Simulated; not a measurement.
# S2IRb, a composed functional: a self-consistent calculation at fixed positions

Program: an electronic-structure code (development build), plane waves with its own PAW datasets. The cell is a known structure type with other elements put in, at an estimated volume. It was generated, and needn't be a real material.

## Input

Lengths are in Å, energies in eV and positions fractional. Keys for the starting density, mixing and convergence are left out.

```yaml
crystal:
  lattice:
    - [2.148184, 3.720763, 0.0]
    - [-2.148184, 3.720763, 0.0]
    - [-2.148184, 1.240251, 8.090131]
  atoms:
    - { symbol: S, position: [0.23239, 0.53522, 0.69717] }
    - { symbol: S, position: [0.76761, 0.46478, 0.30283] }
    - { symbol: I, position: [0.5, 0.0, 0.5] }
    - { symbol: Rb, position: [0.0, 0.0, 0.0] }
kpoints:
  mp_grid: { grid: [3, 3, 1], shift: [0, 0, 0] }
magnetization:
  spin_polarized: false
scf:
  occupations: { method: gaussian, width: 0.043 }
hamiltonian:
  pseudopotentials: { kind: paw }
  xc: { preset: r2scan0, exx: 0.307 }
basis:
  ecutwfc: 500
```

## Result

The hybrid ran on the mesh above. Its free energy and density were then corrected to a 5×5×3 mesh, by adding the change that an r2SCAN run showed between the two meshes.

- Free energy: -12615.2843 eV per cell, -3153.8211 eV per atom (its zero depends on the PAW datasets)
- Valence electrons: 38
- k-points at the start of the run: 4
- Spin: not polarised

Electrons near each atom are the smooth valence density's integral over a sphere (radii in Å: S 1.32, I 1.40, Rb 1.40). The spheres may overlap, only waves up to 11 Å⁻¹ are summed, and the values aren't ionic charges.

| Atom | Electrons |
|---|---|
| S 1 | 5.06 |
| S 2 | 5.06 |
| I 3 | 14.73 |
| Rb 4 | 7.45 |

Long-wave Fourier components of the smooth valence density, as its integral over the cell times exp(-iG·r), in electrons:

| h k l | d, Å | Re | Im |
|---|---|---|---|
| 0 0 1 | 8.090 | -11.3 | 0.00 |
| 0 0 2 | 4.045 | 11.7 | 0.00 |
| 1 1 0 | 3.678 | -5.61 | 0.00 |
| 0 1 1 | 3.678 | -5.60 | 0.00 |
| 1 0 0 | 3.678 | -5.61 | 0.00 |
| 1 1 1 | 3.557 | 9.84 | 0.00 |
| 0 1 0 | 3.557 | 9.83 | 0.00 |
| 1 0 -1 | 3.557 | 9.84 | 0.00 |
| 1 0 1 | 3.172 | 20.0 | 0.00 |
| 1 1 -1 | 3.172 | 20.0 | 0.00 |
| 0 1 2 | 3.172 | 20.0 | 0.00 |
| 1 1 2 | 2.953 | -3.15 | 0.00 |
| 0 1 -1 | 2.953 | -3.15 | 0.00 |
| 1 0 -2 | 2.953 | -3.15 | 0.00 |

This state isn't known to be the ground state.
